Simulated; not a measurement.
# SbF6Rb, PBE: a self-consistent calculation at fixed positions

Program: an electronic-structure code (development build), plane waves with its own PAW datasets. The cell is a known structure type with other elements put in, then strained and with its atoms displaced. It was generated, and needn't be a real material.

## Input

Lengths are in Å, energies in eV and positions fractional. Keys for the starting density, mixing and convergence are left out.

```yaml
crystal:
  lattice:
    - [9.4e-05, 4.276548, 4.276186]
    - [4.276091, 0.000132, 4.276148]
    - [4.276368, 4.276787, -0.000145]
  atoms:
    - { symbol: Sb, position: [0.06933, 0.986268, 0.947519] }
    - { symbol: F, position: [0.791581, 0.179229, 0.23798] }
    - { symbol: F, position: [0.268263, 0.778047, 0.191098] }
    - { symbol: F, position: [0.248529, 0.782466, 0.750554] }
    - { symbol: F, position: [0.745153, 0.212869, 0.80651] }
    - { symbol: F, position: [0.202999, 0.209523, 0.79438] }
    - { symbol: F, position: [0.794493, 0.769002, 0.227796] }
    - { symbol: Rb, position: [0.484858, 0.483481, 0.507965] }
kpoints:
  mp_grid: { grid: [4, 4, 4], shift: [0.0, 0.0, 0.0] }
magnetization:
  spin_polarized: false
scf:
  occupations: { method: fermi_dirac, width: 0.1245 }
  lower_state_search: "off"
hamiltonian:
  pseudopotentials: { kind: paw }
  xc: pbe
basis:
  ecutwfc: 420
```

## Result

- Free energy: -14599.8889 eV per cell, -1824.9861 eV per atom (its zero depends on the PAW datasets)
- Energy extrapolated to zero smearing: -14599.8889 eV per cell
- Valence electrons: 66
- k-points at the start of the run: 36
- Spin: not polarised

Electrons near each atom are the smooth valence density's integral over a sphere (radii in Å: Sb 1.40, F 0.96, Rb 1.40). The spheres may overlap, only waves up to 11 Å⁻¹ are summed, and the values aren't ionic charges.

| Atom | Electrons |
|---|---|
| Sb 1 | 15.45 |
| F 2 | 6.69 |
| F 3 | 6.77 |
| F 4 | 6.88 |
| F 5 | 6.69 |
| F 6 | 7.07 |
| F 7 | 6.66 |
| Rb 8 | 7.65 |

Long-wave Fourier components of the smooth valence density, as the integral over the cell of the density times exp(-iG·r), in electrons:

| h k l | d, Å | Re | Im |
|---|---|---|---|
| 0 0 1 | 4.938 | 12.2 | 3.60 |
| 1 1 1 | 4.938 | 12.4 | -1.04 |
| 1 0 0 | 4.938 | 8.39 | -5.22 |
| 0 1 0 | 4.938 | 14.1 | 1.03 |
| 1 0 1 | 4.277 | 29.4 | -2.36 |
| 1 1 0 | 4.276 | 29.2 | -3.44 |
| 0 1 1 | 4.276 | 29.1 | 3.16 |
| 1 1 2 | 3.024 | 2.98 | 1.66 |
| 0 1 -1 | 3.024 | 3.87 | -2.11 |
| 2 1 1 | 3.024 | 2.47 | -3.41 |
| 1 0 -1 | 3.024 | 0.10 | -4.87 |
| 1 -1 0 | 3.024 | 2.27 | -1.85 |
| 1 2 1 | 3.024 | 4.60 | -0.22 |
| 1 0 2 | 2.579 | -1.19 | 1.85 |

This state isn't known to be the ground state.
